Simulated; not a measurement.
# Au2Sm2, PBE +U: a self-consistent calculation at fixed positions

Program: an electronic-structure code (development build), plane waves with its own PAW datasets. The cell is strained, with displaced atoms. It was generated, and needn't be a real material.

## Input

Lengths are in Å, energies in eV and positions fractional. Keys for the starting density, mixing and convergence are left out.

```yaml
crystal:
  lattice:
    - [3.590609, 0.025662, -3.583901]
    - [0.030075, 3.631739, 0.004413]
    - [3.595722, 0.034488, 3.589013]
  atoms:
    - { symbol: Au, position: [0.033198, 0.961647, 0.978744], spin: 0.0 }
    - { symbol: Au, position: [0.417968, 0.973574, 0.559683], spin: 0.0 }
    - { symbol: Sm, position: [0.990545, 0.541732, 0.481012], spin: 5.0 }
    - { symbol: Sm, position: [0.490428, 0.557319, 0.01285], spin: 5.0 }
kpoints:
  mp_grid: { grid: [4, 5, 4], shift: [0.0, 0.0, 0.5] }
magnetization:
  spin_polarized: true
scf:
  occupations: { method: methfessel_paxton, width: 0.0599 }
hamiltonian:
  pseudopotentials: { kind: paw }
  xc: pbe
  hubbard:
    projectors: all-electron-ortho-atomic
    sites: [{ species: Sm, l: f, u_eff: 2.45 }]
basis:
  ecutwfc: 420
```

## Result

- Free energy: -42788.9122 eV per cell, -10697.2281 eV per atom (its zero depends on the PAW datasets)
- Energy extrapolated to zero smearing: -42788.9124 eV per cell
- Valence electrons: 70
- k-points at the start of the run: 40
- Spin: collinear
- Total spin moment of the cell: about 12.3 μB

Electrons near each atom are the smooth valence density's integral over a sphere (radii in Å: Au 1.40, Sm 1.40). The spheres may overlap, only waves up to 11 Å⁻¹ are summed, and the values aren't ionic charges. The spin moments are the program's own, from other spheres that don't overlap.

| Atom | Electrons | Spin moment, μB |
|---|---|---|
| Au 1 | 17.97 | 0.02 |
| Au 2 | 18.00 | 0.01 |
| Sm 3 | 13.93 | 5.68 |
| Sm 4 | 13.94 | 5.69 |

Long-wave Fourier components of the smooth valence density, as its integral over the cell times exp(-iG·r), in electrons:

| h k l | d, Å | Re | Im |
|---|---|---|---|
| 0 0 1 | 5.080 | 1.02 | 5.45 |
| 1 0 0 | 5.073 | 1.73 | -11.2 |
| 0 1 0 | 3.631 | 6.94 | 11.8 |
| 1 0 1 | 3.593 | 6.50 | -0.74 |
| 1 0 -1 | 3.586 | 0.83 | 5.14 |
| 0 1 1 | 2.973 | 0.17 | 9.11 |
| 1 1 0 | 2.967 | 2.39 | -7.71 |
| 1 -1 0 | 2.939 | -0.79 | -8.11 |
| 0 1 -1 | 2.936 | 1.29 | -5.47 |
| 1 1 1 | 2.575 | 33.8 | 1.29 |
| 1 -1 -1 | 2.555 | 29.5 | 6.16 |
| 1 1 -1 | 2.549 | 29.0 | 3.69 |
| 0 0 2 | 2.540 | 31.2 | -3.58 |
| 2 0 0 | 2.537 | 28.6 | 6.21 |

This state isn't known to be the ground state. An open f shell has many self-consistent states, and a run often ends in a higher one.
